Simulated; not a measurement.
# CaCN2Ir, B3LYP5: a self-consistent calculation at fixed positions

Program: an electronic-structure code (development build), plane waves with its own PAW datasets. The cell is a crystal's, with a point defect. It was generated, and needn't be a real material.

## Input

Lengths are in Å, energies in eV and positions fractional. Keys for the starting density, mixing and convergence are left out.

```yaml
crystal:
  lattice:
    - [1.570304, -3.864204, -0.002665]
    - [0.076755, 2.273266, -3.532274]
    - [4.005724, 3.839934, -0.134934]
  atoms:
    - { symbol: Ca, position: [0.998193, 0.988173, 0.011443] }
    - { symbol: C, position: [0.50719, 0.490669, 0.506012] }
    - { symbol: "N", position: [0.376722, 0.641528, 0.110204] }
    - { symbol: "N", position: [0.634895, 0.355898, 0.896985] }
    - { symbol: Ir, position: [0.6774, 0.178141, 0.436445] }
kpoints:
  mp_grid: { grid: [3, 3, 2], shift: [0, 0, 0] }
magnetization:
  spin_polarized: false
scf:
  occupations: { method: fermi_dirac }
hamiltonian:
  pseudopotentials: { kind: paw }
  xc: b3lyp5
basis:
  ecutwfc: 420
```

## Result

The hybrid ran on the mesh above. Its free energy and density were then corrected to a 5×5×4 mesh, by adding the change that a BLYP run showed between the two meshes.

- Free energy: -14772.5152 eV per cell, -2954.5030 eV per atom (its zero depends on the PAW datasets)
- Valence electrons: 41
- k-points at the start of the run: 10
- Spin: not polarised

Electrons near each atom are the smooth valence density's integral over a sphere (radii in Å: Ca 1.40, C 1.06, N 1.02, Ir 1.40). The spheres may overlap, only waves up to 11 Å⁻¹ are summed, and the values aren't ionic charges.

| Atom | Electrons |
|---|---|
| Ca 1 | 8.62 |
| C 2 | 3.41 |
| N 3 | 4.45 |
| N 4 | 4.44 |
| Ir 5 | 15.82 |

Long-wave Fourier components of the smooth valence density, as its integral over the cell times exp(-iG·r), in electrons:

| h k l | d, Å | Re | Im |
|---|---|---|---|
| 0 0 1 | 4.953 | -1.28 | -5.87 |
| 1 0 0 | 3.545 | -6.42 | 10.6 |
| 1 -1 -1 | 3.528 | 9.08 | -3.96 |
| 0 1 0 | 3.508 | 3.99 | -9.95 |
| 0 1 1 | 3.335 | 0.37 | 7.27 |
| 1 -1 0 | 3.231 | -3.45 | -0.74 |
| 1 0 -1 | 3.223 | 8.35 | -10.0 |
| 1 0 1 | 2.632 | 7.53 | -5.69 |
| 1 -1 -2 | 2.614 | -5.10 | 6.44 |
| 0 1 -1 | 2.547 | 0.60 | 9.01 |
| 0 0 2 | 2.477 | 13.3 | 4.81 |
| 0 1 2 | 2.357 | 13.2 | -2.81 |
| 1 -1 1 | 2.278 | 11.9 | 2.44 |
| 1 0 -2 | 2.268 | 7.75 | 7.43 |

This state isn't known to be the ground state.
